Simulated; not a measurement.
# Ba2CaTeO6, r2SCAN with spin-orbit coupling: a self-consistent calculation at fixed positions

Program: an electronic-structure code (development build), plane waves with its own PAW datasets. The cell is strained, with displaced atoms. It was generated, and needn't be a real material.

## Input

Lengths are in Å, energies in eV and positions fractional. Keys for the starting density, mixing and convergence are left out.

```yaml
crystal:
  lattice:
    - [0.022954, 4.297127, 4.334336]
    - [4.319002, 0.006571, 4.350719]
    - [4.300526, 4.295034, 0.025047]
  atoms:
    - { symbol: Ba, position: [0.251329, 0.227706, 0.249411] }
    - { symbol: Ba, position: [0.755802, 0.747492, 0.749865] }
    - { symbol: Ca, position: [0.004557, 0.000455, 0.979151] }
    - { symbol: Te, position: [0.479553, 0.519155, 0.477076] }
    - { symbol: O, position: [0.71201, 0.278246, 0.281852] }
    - { symbol: O, position: [0.269608, 0.744044, 0.2684] }
    - { symbol: O, position: [0.298815, 0.717712, 0.732809] }
    - { symbol: O, position: [0.712501, 0.300019, 0.745317] }
    - { symbol: O, position: [0.288073, 0.267476, 0.711186] }
    - { symbol: O, position: [0.738597, 0.75276, 0.250128] }
kpoints:
  mp_grid: { grid: [4, 4, 4], shift: [0.0, 0.0, 0.5] }
magnetization:
  noncollinear: true
  spin_orbit: true
scf:
  occupations: { method: methfessel_paxton, width: 0.0192 }
hamiltonian:
  pseudopotentials: { kind: paw_fr }
  xc: r2scan
basis:
  ecutwfc: 500
```

## Result

- Free energy: -24127.0428 eV per cell, -2412.7043 eV per atom (its zero depends on the PAW datasets)
- Energy extrapolated to zero smearing: -24127.0428 eV per cell
- Valence electrons: 82
- k-points at the start of the run: 32
- Spin: spinor wavefunctions, with every site's spin moment under 0.01 μB

Electrons near each atom are the smooth valence density's integral over a sphere (radii in Å: Ba 1.40, Ca 1.40, Te 1.40, O 0.95). The spheres may overlap, only waves up to 11 Å⁻¹ are summed, and the values aren't ionic charges.

| Atom | Electrons |
|---|---|
| Ba 1 | 7.31 |
| Ba 2 | 7.31 |
| Ca 3 | 8.63 |
| Te 4 | 15.15 |
| O 5 | 5.76 |
| O 6 | 5.84 |
| O 7 | 5.71 |
| O 8 | 5.64 |
| O 9 | 5.74 |
| O 10 | 5.65 |

Long-wave Fourier components of the smooth valence density, as its integral over the cell times exp(-iG·r), in electrons:

| h k l | d, Å | Re | Im |
|---|---|---|---|
| 1 1 1 | 4.994 | -8.11 | -0.81 |
| 0 1 0 | 4.984 | -8.40 | 1.74 |
| 1 0 0 | 4.959 | -11.1 | -1.53 |
| 0 0 1 | 4.956 | -8.49 | -0.73 |
| 1 1 0 | 4.330 | 18.5 | -0.32 |
| 0 1 1 | 4.298 | 18.6 | -0.68 |
| 1 0 1 | 4.293 | 18.0 | 3.49 |
| 1 2 1 | 3.065 | 12.7 | 0.73 |
| 2 1 1 | 3.051 | 12.7 | 3.92 |
| 0 1 -1 | 3.045 | 12.8 | 0.42 |
| 1 1 2 | 3.039 | 12.5 | 7.86 |
| 1 0 -1 | 3.036 | 13.8 | 1.38 |
| 1 -1 0 | 3.036 | 13.9 | -0.07 |
| 2 2 1 | 2.616 | -0.54 | -1.16 |

This state isn't known to be the ground state.
